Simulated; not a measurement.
# Sm2Zn4, r2SCAN +U: a self-consistent calculation at fixed positions

Program: an electronic-structure code (development build), plane waves with its own PAW datasets. The cell is a known structure type with other elements put in, at an estimated volume. It was generated, and needn't be a real material.

## Input

Lengths are in Å, energies in eV and positions fractional. Keys for the starting density, mixing and convergence are left out.

```yaml
crystal:
  lattice:
    - [2.256229, 3.907903, 0.0]
    - [-2.256229, 3.907903, 0.0]
    - [0.0, 0.0, 6.267958]
  atoms:
    - { symbol: Sm, position: [0.0, 0.0, 0.0], spin: 5.0 }
    - { symbol: Sm, position: [0.0, 0.0, 0.5], spin: 5.0 }
    - { symbol: Zn, position: [0.3333, 0.3334, 0.215], spin: 0.0 }
    - { symbol: Zn, position: [0.3333, 0.3334, 0.715], spin: 0.0 }
    - { symbol: Zn, position: [0.6667, 0.6666, 0.285], spin: 0.0 }
    - { symbol: Zn, position: [0.6667, 0.6666, 0.785], spin: 0.0 }
kpoints:
  mp_grid: { grid: [5, 5, 3], shift: [0.0, 0.0, 0.0] }
magnetization:
  spin_polarized: true
scf:
  occupations: { method: fermi_dirac }
hamiltonian:
  pseudopotentials: { kind: paw }
  xc: r2scan
  hubbard: { projectors: atomic, sites: [{ species: Sm, l: f, u_eff: 6.64 }] }
basis:
  ecutwfc: 500
```

## Result

- Free energy: -29818.4516 eV per cell, -4969.7419 eV per atom (its zero depends on the PAW datasets)
- Energy extrapolated to zero smearing: -29818.3962 eV per cell
- Valence electrons: 80
- k-points at the start of the run: 38 (the crystal's symmetry wasn't imposed)
- Spin: collinear
- Total spin moment of the cell: about 12.4 μB

Electrons near each atom are the smooth valence density's integral over a sphere (radii in Å: Sm 1.40, Zn 1.40). The spheres may overlap, only waves up to 11 Å⁻¹ are summed, and the values aren't ionic charges. The spin moments are the program's own, from other spheres that don't overlap.

| Atom | Electrons | Spin moment, μB |
|---|---|---|
| Sm 1 | 14.04 | 5.88 |
| Sm 2 | 14.04 | 5.88 |
| Zn 3 | 11.44 | 0.01 |
| Zn 4 | 11.44 | 0.01 |
| Zn 5 | 11.44 | 0.01 |
| Zn 6 | 11.44 | 0.01 |

Long-wave Fourier components of the smooth valence density, as its integral over the cell times exp(-iG·r), in electrons:

| h k l | d, Å | Re | Im |
|---|---|---|---|
| 1 0 0 | 3.908 | 2.60 | 0.00 |
| 0 1 0 | 3.908 | 2.58 | 0.00 |
| 1 1 0 | 3.908 | 2.60 | 0.00 |
| 0 0 2 | 3.134 | -13.0 | 0.00 |
| 0 1 2 | 2.445 | 16.7 | 0.00 |
| 0 1 -2 | 2.445 | 38.5 | 0.00 |
| 1 0 2 | 2.445 | 16.7 | 0.00 |
| 1 0 -2 | 2.445 | 38.6 | 0.00 |
| 1 1 2 | 2.445 | 38.6 | 0.00 |
| 1 1 -2 | 2.445 | 16.7 | 0.00 |
| 1 -1 0 | 2.256 | 40.5 | 0.00 |
| 1 2 0 | 2.256 | 40.5 | 0.00 |
| 2 1 0 | 2.256 | 40.5 | 0.00 |
| 2 0 0 | 1.954 | -2.25 | 0.00 |

This state isn't known to be the ground state. An open f shell has many self-consistent states, and a run often ends in a higher one.
